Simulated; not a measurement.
# NaScO2, PBE: a self-consistent calculation at fixed positions

Program: an electronic-structure code (development build), plane waves with its own PAW datasets. The cell is strained, with displaced atoms. It was generated, and needn't be a real material.

## Input

Lengths are in Å, energies in eV and positions fractional. Keys for the starting density, mixing and convergence are left out.

```yaml
crystal:
  lattice:
    - [3.282307, -0.091149, 0.035006]
    - [-1.720091, 2.753583, -0.046606]
    - [0.112591, -1.8629, 5.453331]
  atoms:
    - { symbol: Na, position: [0.465987, 0.944688, 0.486645] }
    - { symbol: Sc, position: [0.039728, 0.004264, 0.002967] }
    - { symbol: O, position: [0.234384, 0.525829, 0.793477] }
    - { symbol: O, position: [0.719816, 0.459852, 0.229862] }
kpoints:
  mp_grid: { grid: [7, 7, 4], shift: [0.0, 0.0, 0.5] }
magnetization:
  spin_polarized: false
scf:
  occupations: { method: fermi_dirac, width: 0.0284 }
  lower_state_search: "off"
hamiltonian:
  pseudopotentials: { kind: paw }
  xc: pbe
basis:
  ecutwfc: 420
```

## Result

- Free energy: -4763.2001 eV per cell, -1190.8000 eV per atom (its zero depends on the PAW datasets)
- Energy extrapolated to zero smearing: -4763.2001 eV per cell
- Valence electrons: 32
- k-points at the start of the run: 98
- Spin: not polarised

Electrons near each atom are the smooth valence density's integral over a sphere (radii in Å: Na 1.40, Sc 1.40, O 0.95). The spheres may overlap, only waves up to 11 Å⁻¹ are summed, and the values aren't ionic charges.

| Atom | Electrons |
|---|---|
| Na 1 | 8.51 |
| Sc 2 | 9.90 |
| O 3 | 5.68 |
| O 4 | 5.69 |

Long-wave Fourier components of the smooth valence density, as the integral over the cell of the density times exp(-iG·r), in electrons:

| h k l | d, Å | Re | Im |
|---|---|---|---|
| 0 0 1 | 5.432 | 3.16 | -1.01 |
| 1 -1 0 | 2.818 | -2.05 | -0.59 |
| 1 -1 1 | 2.737 | 3.48 | -1.95 |
| 0 0 2 | 2.716 | 4.37 | 2.00 |
| 1 0 0 | 2.701 | -1.07 | -2.83 |
| 0 1 -1 | 2.677 | -0.39 | -1.71 |
| 1 0 -1 | 2.588 | 3.72 | -2.21 |
| 0 1 0 | 2.551 | 3.43 | 1.62 |
| 1 -1 -1 | 2.318 | 17.3 | -1.07 |
| 1 0 1 | 2.278 | 17.2 | 0.94 |
| 0 1 -2 | 2.275 | 17.5 | 2.44 |
| 1 -1 2 | 2.188 | -2.86 | -1.30 |
| 1 0 -2 | 2.088 | -3.39 | -1.83 |
| 0 1 1 | 2.061 | -3.21 | -2.40 |

This state isn't known to be the ground state.
